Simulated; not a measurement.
# S6K2Cl2Bi4, r2SCAN: a self-consistent calculation at fixed positions

Program: an electronic-structure code (development build), plane waves with its own PAW datasets. The cell is a known structure type with other elements put in, then strained and with its atoms displaced. It was generated, and needn't be a real material.

## Input

Lengths are in Å, energies in eV and positions fractional. Keys for the starting density, mixing and convergence are left out.

```yaml
crystal:
  lattice:
    - [8.054533, 0.00493, 0.00026]
    - [0.002539, 4.149701, 0.001098]
    - [-2.560843, 0.001328, 10.934939]
  atoms:
    - { symbol: S, position: [0.053234, 0.210776, 0.135067] }
    - { symbol: S, position: [0.950484, 0.741453, 0.891326] }
    - { symbol: K, position: [0.063258, 0.252126, 0.386263] }
    - { symbol: K, position: [0.933559, 0.780628, 0.610888] }
    - { symbol: S, position: [0.652034, 0.223496, 0.579753] }
    - { symbol: S, position: [0.298455, 0.727903, 0.41441] }
    - { symbol: S, position: [0.197755, 0.246474, 0.64286] }
    - { symbol: S, position: [0.800479, 0.779975, 0.343516] }
    - { symbol: Cl, position: [0.599663, 0.254272, 0.895215] }
    - { symbol: Cl, position: [0.414681, 0.714703, 0.104711] }
    - { symbol: Bi, position: [0.539069, 0.223248, 0.354656] }
    - { symbol: Bi, position: [0.450266, 0.840134, 0.646196] }
    - { symbol: Bi, position: [0.20595, 0.252836, 0.932075] }
    - { symbol: Bi, position: [0.824576, 0.765207, 0.081627] }
kpoints:
  mp_grid: { grid: [3, 4, 2], shift: [0.0, 0.5, 0.0] }
magnetization:
  spin_polarized: false
scf:
  occupations: { method: gaussian, width: 0.1093 }
  lower_state_search: "off"
hamiltonian:
  pseudopotentials: { kind: paw }
  xc: r2scan
basis:
  ecutwfc: 500
```

## Result

- Free energy: -60340.8960 eV per cell, -4310.0640 eV per atom (its zero depends on the PAW datasets)
- Energy extrapolated to zero smearing: -60340.8960 eV per cell
- Valence electrons: 128
- k-points at the start of the run: 12
- Spin: not polarised

Electrons near each atom are the smooth valence density's integral over a sphere (radii in Å: S 1.32, K 1.40, Cl 1.28, Bi 1.40). The spheres may overlap, only waves up to 11 Å⁻¹ are summed, and the values aren't ionic charges.

| Atom | Electrons |
|---|---|
| S 1 | 5.28 |
| S 2 | 5.26 |
| K 3 | 8.02 |
| K 4 | 7.93 |
| S 5 | 5.45 |
| S 6 | 5.29 |
| S 7 | 5.31 |
| S 8 | 5.28 |
| Cl 9 | 6.17 |
| Cl 10 | 6.17 |
| Bi 11 | 12.60 |
| Bi 12 | 12.68 |
| Bi 13 | 12.46 |
| Bi 14 | 12.61 |

Long-wave Fourier components of the smooth valence density, as its integral over the cell times exp(-iG·r), in electrons:

| h k l | d, Å | Re | Im |
|---|---|---|---|
| 0 0 1 | 10.935 | -2.85 | -2.31 |
| 1 0 0 | 7.842 | -2.93 | -2.00 |
| 1 0 -1 | 7.197 | 4.05 | 3.00 |
| 1 0 1 | 5.779 | 21.0 | -1.82 |
| 0 0 2 | 5.468 | 15.2 | -1.19 |
| 1 0 -2 | 5.059 | 1.22 | -0.76 |
| 0 1 0 | 4.150 | 9.61 | -1.61 |
| 1 0 2 | 4.071 | 12.5 | -2.52 |
| 2 0 -1 | 3.991 | -15.3 | 3.57 |
| 2 0 0 | 3.921 | 10.4 | 2.08 |
| 0 1 1 | 3.880 | -8.29 | 4.15 |
| 0 1 -1 | 3.879 | -2.53 | -1.68 |
| 1 1 0 | 3.670 | -18.4 | 5.64 |
| 1 -1 0 | 3.666 | 11.9 | -1.93 |

This state isn't known to be the ground state.
